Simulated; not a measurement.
# Au2TmIn, a composed functional: a self-consistent calculation at fixed positions

Program: an electronic-structure code (development build), plane waves with its own PAW datasets. The cell matches entry 1510433 of the Crystallography Open Database, at 1.027 times its volume per atom.

## Input

Lengths are in Å, energies in eV and positions fractional. Keys for the starting density, mixing and convergence are left out.

```yaml
crystal:
  lattice:
    - [0.0, 3.458272, 3.458272]
    - [3.458272, 0.0, 3.458272]
    - [3.458272, 3.458272, 0.0]
  atoms:
    - { symbol: Au, position: [0.25, 0.25, 0.25] }
    - { symbol: Au, position: [0.75, 0.75, 0.75] }
    - { symbol: Tm, position: [0.5, 0.5, 0.5] }
    - { symbol: In, position: [0.0, 0.0, 0.0] }
kpoints:
  mp_grid: { grid: [3, 3, 3], shift: [0, 0, 0] }
magnetization:
  spin_polarized: false
scf:
  occupations: { method: cold, width: 0.1309 }
hamiltonian:
  pseudopotentials: { kind: paw }
  xc:
    exchange: pbe
    correlation: pbe
    exx: { coeff: 0.372, omega: 0.201 }
basis:
  ecutwfc: 420
```

## Result

The hybrid ran on the mesh above. Its free energy and density were then corrected to a 5×5×5 mesh, by adding the change that a PBE run showed between the two meshes.

- Free energy: -44822.1488 eV per cell, -11205.5372 eV per atom (its zero depends on the PAW datasets)
- Valence electrons: 74
- Spin: not polarised

Electrons near each atom are the smooth valence density's integral over a sphere (radii in Å: Au 1.40, Tm 1.40, In 1.40). The spheres may overlap, only waves up to 11 Å⁻¹ are summed, and the values aren't ionic charges.

| Atom | Electrons |
|---|---|
| Au 1 | 17.91 |
| Au 2 | 17.91 |
| Tm 3 | 20.64 |
| In 4 | 11.44 |

Long-wave Fourier components of the smooth valence density, as its integral over the cell times exp(-iG·r), in electrons:

| h k l | d, Å | Re | Im |
|---|---|---|---|
| 0 0 1 | 3.993 | -8.58 | 0.00 |
| 0 1 0 | 3.993 | -8.61 | 0.00 |
| 1 0 0 | 3.993 | -8.58 | 0.00 |
| 1 1 1 | 3.993 | -8.58 | 0.00 |
| 0 1 1 | 3.458 | -1.08 | 0.00 |
| 1 0 1 | 3.458 | -1.08 | 0.00 |
| 1 1 0 | 3.458 | -1.08 | 0.00 |
| 0 1 -1 | 2.445 | 38.5 | 0.00 |
| 1 0 -1 | 2.445 | 38.6 | 0.00 |
| 1 1 2 | 2.445 | 38.6 | 0.00 |
| 1 2 1 | 2.445 | 38.5 | 0.00 |
| 1 -1 0 | 2.445 | 38.5 | 0.00 |
| 2 1 1 | 2.445 | 38.6 | 0.00 |
| 0 1 2 | 2.085 | -6.86 | 0.00 |

This state isn't known to be the ground state.
